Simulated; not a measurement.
# O6Ga2Sr2, PBE: a self-consistent calculation at fixed positions

Program: an electronic-structure code (development build), plane waves with its own PAW datasets. The cell is a known structure type with other elements put in, at an estimated volume. It was generated, and needn't be a real material.

## Input

Lengths are in Å, energies in eV and positions fractional. Keys for the starting density, mixing and convergence are left out.

```yaml
crystal:
  lattice:
    - [1.727446, 2.992021, 0.0]
    - [-1.727446, 2.992021, 0.0]
    - [0.0, 0.0, 12.565998]
  atoms:
    - { symbol: O, position: [0.3333, 0.3334, 0.0861] }
    - { symbol: O, position: [0.6666, 0.6667, 0.5861] }
    - { symbol: O, position: [0.3333, 0.3334, 0.4139] }
    - { symbol: O, position: [0.6667, 0.6667, 0.9139] }
    - { symbol: O, position: [0.0, 0.0, 0.25] }
    - { symbol: O, position: [0.0, 0.0, 0.75] }
    - { symbol: Ga, position: [0.3333, 0.3334, 0.25] }
    - { symbol: Ga, position: [0.6666, 0.6667, 0.75] }
    - { symbol: Sr, position: [0.0, 0.0, 0.0] }
    - { symbol: Sr, position: [0.0, 0.0, 0.5] }
kpoints:
  mp_grid: { grid: [6, 6, 2], shift: [0.0, 0.0, 0.0] }
magnetization:
  spin_polarized: false
scf:
  occupations: { method: fermi_dirac }
  lower_state_search: "off"
hamiltonian:
  pseudopotentials: { kind: paw }
  xc: pbe
basis:
  ecutwfc: 420
```

## Result

- Free energy: -18060.3021 eV per cell, -1806.0302 eV per atom (its zero depends on the PAW datasets)
- Energy extrapolated to zero smearing: -18060.1323 eV per cell
- Valence electrons: 82
- k-points at the start of the run: 40
- Spin: not polarised

Electrons near each atom are the smooth valence density's integral over a sphere (radii in Å: O 0.95, Ga 1.40, Sr 1.40). The spheres may overlap, only waves up to 11 Å⁻¹ are summed, and the values aren't ionic charges.

| Atom | Electrons |
|---|---|
| O 1 | 5.63 |
| O 2 | 5.63 |
| O 3 | 5.63 |
| O 4 | 5.63 |
| O 5 | 5.66 |
| O 6 | 5.66 |
| Ga 7 | 12.38 |
| Ga 8 | 12.38 |
| Sr 9 | 8.53 |
| Sr 10 | 8.53 |

Long-wave Fourier components of the smooth valence density, as its integral over the cell times exp(-iG·r), in electrons:

| h k l | d, Å | Re | Im |
|---|---|---|---|
| 0 0 2 | 6.283 | -7.49 | 0.00 |
| 0 0 4 | 3.142 | 27.0 | 0.00 |
| 0 1 0 | 2.992 | 0.51 | 0.01 |
| 1 0 0 | 2.992 | 0.51 | 0.00 |
| 1 1 0 | 2.992 | 0.52 | 0.00 |
| 0 1 1 | 2.911 | -23.3 | 0.01 |
| 0 1 -1 | 2.911 | 23.3 | -0.01 |
| 1 0 1 | 2.911 | -23.3 | 0.00 |
| 1 0 -1 | 2.911 | 23.3 | 0.01 |
| 1 1 1 | 2.911 | 23.3 | 0.00 |
| 1 1 -1 | 2.911 | -23.3 | 0.00 |
| 1 0 2 | 2.701 | 4.44 | 0.00 |
| 1 0 -2 | 2.701 | 4.44 | 0.00 |
| 0 1 2 | 2.701 | 4.44 | 0.00 |

This state isn't known to be the ground state.
